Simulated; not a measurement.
# TmAs2Ru2, PBE: a self-consistent calculation at fixed positions

Program: an electronic-structure code (development build), plane waves with its own PAW datasets. The cell is a known structure type with other elements put in, then strained and with its atoms displaced. It was generated, and needn't be a real material.

## Input

Lengths are in Å, energies in eV and positions fractional. Keys for the starting density, mixing and convergence are left out.

```yaml
crystal:
  lattice:
    - [0.000321, 4.250134, 6.3e-05]
    - [4.249927, 0.000321, -0.00039]
    - [2.12557, 2.125155, -4.857679]
  atoms:
    - { symbol: Tm, position: [0.038956, 0.995693, 0.051792] }
    - { symbol: As, position: [0.302406, 0.463408, 0.208054] }
    - { symbol: As, position: [0.59651, 0.578749, 0.751207] }
    - { symbol: Ru, position: [0.727701, 0.229044, 0.522086] }
    - { symbol: Ru, position: [0.282763, 0.751546, 0.501187] }
kpoints:
  mp_grid: { grid: [5, 5, 4], shift: [0.0, 0.0, 0.5] }
magnetization:
  spin_polarized: false
scf:
  occupations: { method: fermi_dirac }
  lower_state_search: "off"
hamiltonian:
  pseudopotentials: { kind: paw }
  xc: pbe
basis:
  ecutwfc: 420
```

## Result

- Free energy: -34381.7184 eV per cell, -6876.3437 eV per atom (its zero depends on the PAW datasets)
- Energy extrapolated to zero smearing: -34381.5195 eV per cell
- Valence electrons: 85
- k-points at the start of the run: 50
- Spin: not polarised

Electrons near each atom are the smooth valence density's integral over a sphere (radii in Å: Tm 1.40, As 1.40, Ru 1.40). The spheres may overlap, only waves up to 11 Å⁻¹ are summed, and the values aren't ionic charges.

| Atom | Electrons |
|---|---|
| Tm 1 | 21.04 |
| As 2 | 14.66 |
| As 3 | 14.86 |
| Ru 4 | 15.39 |
| Ru 5 | 15.36 |

Long-wave Fourier components of the smooth valence density, as its integral over the cell times exp(-iG·r), in electrons:

| h k l | d, Å | Re | Im |
|---|---|---|---|
| 0 0 1 | 4.857 | -4.29 | -3.88 |
| 0 1 1 | 3.894 | 6.01 | -5.21 |
| 1 0 0 | 3.894 | 0.08 | -8.62 |
| 1 0 1 | 3.894 | -0.61 | -18.7 |
| 0 1 0 | 3.893 | -1.89 | 3.45 |
| 1 1 1 | 3.006 | 13.3 | -1.16 |
| 1 -1 0 | 3.005 | 11.3 | 5.00 |
| 0 1 2 | 2.576 | 25.0 | -6.47 |
| 1 0 -1 | 2.576 | 30.7 | 3.67 |
| 1 0 2 | 2.576 | 13.7 | -7.51 |
| 0 1 -1 | 2.576 | 15.1 | 3.63 |
| 1 1 2 | 2.556 | 25.1 | -13.0 |
| 1 -1 -1 | 2.556 | 23.3 | -2.02 |
| 1 1 0 | 2.556 | 34.7 | -1.74 |

This state isn't known to be the ground state.
